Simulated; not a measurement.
# B8Mo2Th2, PBE: a self-consistent calculation at fixed positions

Program: an electronic-structure code (development build), plane waves with its own PAW datasets. The cell is disordered. It was generated, and needn't be a real material.

## Input

Lengths are in Å, energies in eV and positions fractional. Keys for the starting density, mixing and convergence are left out.

```yaml
crystal:
  lattice:
    - [4.814357, -0.226225, 0.969573]
    - [0.397897, 5.917161, -0.519478]
    - [-0.880443, 0.153247, 5.071352]
  atoms:
    - { symbol: B, position: [0.148143, 0.114739, 0.169851] }
    - { symbol: B, position: [0.044423, 0.074976, 0.832563] }
    - { symbol: Mo, position: [0.345897, 0.439263, 0.330108] }
    - { symbol: Mo, position: [0.313705, 0.771991, 0.012893] }
    - { symbol: B, position: [0.894808, 0.532591, 0.462922] }
    - { symbol: B, position: [0.999419, 0.228372, 0.48523] }
    - { symbol: B, position: [0.770285, 0.876195, 0.881411] }
    - { symbol: B, position: [0.350753, 0.426087, 0.811185] }
    - { symbol: B, position: [0.780926, 0.08279, 0.157263] }
    - { symbol: B, position: [0.462121, 0.171959, 0.991757] }
    - { symbol: Th, position: [0.840985, 0.462837, 0.962744] }
    - { symbol: Th, position: [0.455009, 0.990946, 0.527274] }
kpoints:
  mp_grid: { grid: [4, 3, 4], shift: [0.5, 0.0, 0.5] }
magnetization:
  spin_polarized: false
scf:
  occupations: { method: fermi_dirac, width: 0.037 }
  lower_state_search: "off"
hamiltonian:
  pseudopotentials: { kind: paw }
  xc: pbe
basis:
  ecutwfc: 420
```

## Result

- Free energy: -37620.1641 eV per cell, -3135.0137 eV per atom (its zero depends on the PAW datasets)
- Energy extrapolated to zero smearing: -37620.1533 eV per cell
- Valence electrons: 76
- k-points at the start of the run: 24
- Spin: not polarised

Electrons near each atom are the smooth valence density's integral over a sphere (radii in Å: B 1.15, Mo 1.40, Th 1.40). The spheres may overlap, only waves up to 11 Å⁻¹ are summed, and the values aren't ionic charges.

| Atom | Electrons |
|---|---|
| B 1 | 3.41 |
| B 2 | 3.05 |
| Mo 3 | 12.89 |
| Mo 4 | 12.94 |
| B 5 | 2.61 |
| B 6 | 2.92 |
| B 7 | 2.95 |
| B 8 | 2.83 |
| B 9 | 3.07 |
| B 10 | 3.16 |
| Th 11 | 8.95 |
| Th 12 | 8.87 |

Long-wave Fourier components of the smooth valence density, as its integral over the cell times exp(-iG·r), in electrons:

| h k l | d, Å | Re | Im |
|---|---|---|---|
| 0 1 0 | 5.939 | -4.41 | -1.62 |
| 0 0 1 | 5.136 | 9.58 | -6.40 |
| 1 0 0 | 4.915 | -9.05 | -13.9 |
| 0 1 -1 | 4.022 | 2.56 | 2.58 |
| 1 1 0 | 3.794 | 1.76 | -2.65 |
| 1 -1 0 | 3.779 | -6.28 | 4.65 |
| 0 1 1 | 3.761 | -3.80 | 14.3 |
| 1 0 1 | 3.597 | -3.89 | 3.87 |
| 1 0 -1 | 3.506 | 10.0 | -3.08 |
| 1 -1 1 | 3.139 | -2.85 | -6.08 |
| 1 1 -1 | 3.087 | 3.41 | -3.49 |
| 1 1 1 | 3.018 | 14.3 | -9.01 |
| 0 2 0 | 2.970 | 6.95 | 6.29 |
| 1 -1 -1 | 2.956 | -10.9 | 2.11 |

This state isn't known to be the ground state.
